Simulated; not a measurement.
# Mn3Ni3As3, PBE: a self-consistent calculation at fixed positions

Program: an electronic-structure code (development build), plane waves with its own PAW datasets. The cell is a known structure type with other elements put in, at an estimated volume. It was generated, and needn't be a real material.

## Input

Lengths are in Å, energies in eV and positions fractional. Keys for the starting density, mixing and convergence are left out.

```yaml
crystal:
  lattice:
    - [6.408008, 0.0, 0.0]
    - [-3.204004, 5.549499, 0.0]
    - [0.0, 0.0, 3.554376]
  atoms:
    - { symbol: Mn, position: [0.594, 0.0, 0.5] }
    - { symbol: Mn, position: [0.406, 0.406, 0.5] }
    - { symbol: Mn, position: [0.0, 0.594, 0.5] }
    - { symbol: Ni, position: [0.257, 0.0, 0.0] }
    - { symbol: Ni, position: [0.743, 0.743, 0.0] }
    - { symbol: Ni, position: [0.0, 0.257, 0.0] }
    - { symbol: As, position: [0.0, 0.0, 0.5] }
    - { symbol: As, position: [0.3333, 0.6667, 0.0] }
    - { symbol: As, position: [0.6667, 0.3333, 0.0] }
kpoints:
  mp_grid: { grid: [3, 3, 5], shift: [0.0, 0.0, 0.5] }
magnetization:
  spin_polarized: false
scf:
  occupations: { method: gaussian, width: 0.02 }
  lower_state_search: "off"
hamiltonian:
  pseudopotentials: { kind: paw }
  xc: pbe
basis:
  ecutwfc: 420
```

## Result

- Free energy: -43783.2552 eV per cell, -4864.8061 eV per atom (its zero depends on the PAW datasets)
- Energy extrapolated to zero smearing: -43783.2546 eV per cell
- Valence electrons: 144
- k-points at the start of the run: 12
- Spin: not polarised

Electrons near each atom are the smooth valence density's integral over a sphere (radii in Å: Mn 1.40, Ni 1.38, As 1.40). The spheres may overlap, only waves up to 11 Å⁻¹ are summed, and the values aren't ionic charges.

| Atom | Electrons |
|---|---|
| Mn 1 | 14.31 |
| Mn 2 | 14.31 |
| Mn 3 | 14.31 |
| Ni 4 | 17.80 |
| Ni 5 | 17.80 |
| Ni 6 | 17.80 |
| As 7 | 14.48 |
| As 8 | 14.34 |
| As 9 | 14.34 |

Long-wave Fourier components of the smooth valence density, as its integral over the cell times exp(-iG·r), in electrons:

| h k l | d, Å | Re | Im |
|---|---|---|---|
| 0 1 0 | 5.550 | 6.22 | 0.00 |
| 1 0 0 | 5.550 | 6.22 | 0.00 |
| 1 -1 0 | 5.550 | 6.20 | 0.00 |
| 0 0 1 | 3.554 | 20.7 | 0.00 |
| 1 1 0 | 3.204 | 2.19 | -7.24 |
| 2 -1 0 | 3.204 | 2.19 | 7.24 |
| 1 -2 0 | 3.204 | 2.19 | -7.24 |
| 0 1 1 | 2.993 | -0.75 | 0.00 |
| 0 1 -1 | 2.993 | -0.75 | 0.00 |
| 1 0 1 | 2.993 | -0.75 | 0.00 |
| 1 0 -1 | 2.993 | -0.75 | 0.00 |
| 1 -1 1 | 2.993 | -0.77 | 0.00 |
| 1 -1 -1 | 2.993 | -0.77 | 0.00 |
| 0 2 0 | 2.775 | 4.36 | 0.00 |

This state isn't known to be the ground state.
